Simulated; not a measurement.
# IrCd2Na3O6, PBE: a self-consistent calculation at fixed positions

Program: an electronic-structure code (development build), plane waves with its own PAW datasets. The cell matches entry 2002775 of the Crystallography Open Database, at 0.973 times its volume per atom.

## Input

Lengths are in Å, energies in eV and positions fractional. Keys for the starting density, mixing and convergence are left out.

```yaml
crystal:
  lattice:
    - [2.80606, 4.847551, 0.0]
    - [2.80606, -4.847551, 0.0]
    - [1.92365, 0.0, -5.299563]
  atoms:
    - { symbol: Ir, position: [0.0, 0.0, 0.0] }
    - { symbol: Cd, position: [0.66744, 0.33256, 0.0] }
    - { symbol: Cd, position: [0.33256, 0.66744, 0.0] }
    - { symbol: Na, position: [0.5, 0.5, 0.5] }
    - { symbol: Na, position: [0.8322, 0.1678, 0.5] }
    - { symbol: Na, position: [0.1678, 0.8322, 0.5] }
    - { symbol: O, position: [0.6362, 0.9292, 0.2153] }
    - { symbol: O, position: [0.0708, 0.3638, 0.7847] }
    - { symbol: O, position: [0.3638, 0.0708, 0.7847] }
    - { symbol: O, position: [0.9292, 0.6362, 0.2153] }
    - { symbol: O, position: [0.7788, 0.7788, 0.7946] }
    - { symbol: O, position: [0.2212, 0.2212, 0.2054] }
kpoints:
  mp_grid: { grid: [4, 4, 4], shift: [0.5, 0.5, 0.5] }
magnetization:
  spin_polarized: false
scf:
  occupations: { method: fermi_dirac }
  lower_state_search: "off"
hamiltonian:
  pseudopotentials: { kind: paw }
  xc: pbe
basis:
  ecutwfc: 420
```

## Result

- Free energy: -36307.3009 eV per cell, -3025.6084 eV per atom (its zero depends on the PAW datasets)
- Energy extrapolated to zero smearing: -36307.1819 eV per cell
- Valence electrons: 120
- k-points at the start of the run: 20
- Spin: not polarised

Electrons near each atom are the smooth valence density's integral over a sphere (radii in Å: Ir 1.40, Cd 1.40, Na 1.40, O 0.95). The spheres may overlap, only waves up to 11 Å⁻¹ are summed, and the values aren't ionic charges.

| Atom | Electrons |
|---|---|
| Ir 1 | 16.60 |
| Cd 2 | 18.87 |
| Cd 3 | 18.87 |
| Na 4 | 8.49 |
| Na 5 | 8.47 |
| Na 6 | 8.47 |
| O 7 | 5.67 |
| O 8 | 5.67 |
| O 9 | 5.67 |
| O 10 | 5.67 |
| O 11 | 5.68 |
| O 12 | 5.68 |

Long-wave Fourier components of the smooth valence density, as its integral over the cell times exp(-iG·r), in electrons:

| h k l | d, Å | Re | Im |
|---|---|---|---|
| 0 0 1 | 5.300 | 32.5 | 0.00 |
| 1 -1 0 | 4.848 | 1.20 | 0.00 |
| 0 1 0 | 4.634 | 1.20 | 0.00 |
| 1 0 0 | 4.634 | 1.20 | 0.00 |
| 0 1 1 | 4.161 | -0.03 | 0.00 |
| 1 0 1 | 4.161 | -0.03 | 0.00 |
| 1 -1 1 | 3.577 | -2.22 | 0.00 |
| 1 -1 -1 | 3.577 | -2.22 | 0.00 |
| 0 1 -1 | 3.063 | -4.65 | 0.00 |
| 1 0 -1 | 3.063 | -4.65 | 0.00 |
| 1 1 1 | 2.768 | 13.3 | 0.00 |
| 1 -2 0 | 2.756 | 13.3 | 0.00 |
| 2 -1 0 | 2.756 | 13.3 | 0.00 |
| 0 1 2 | 2.671 | -7.11 | 0.00 |

This state isn't known to be the ground state.
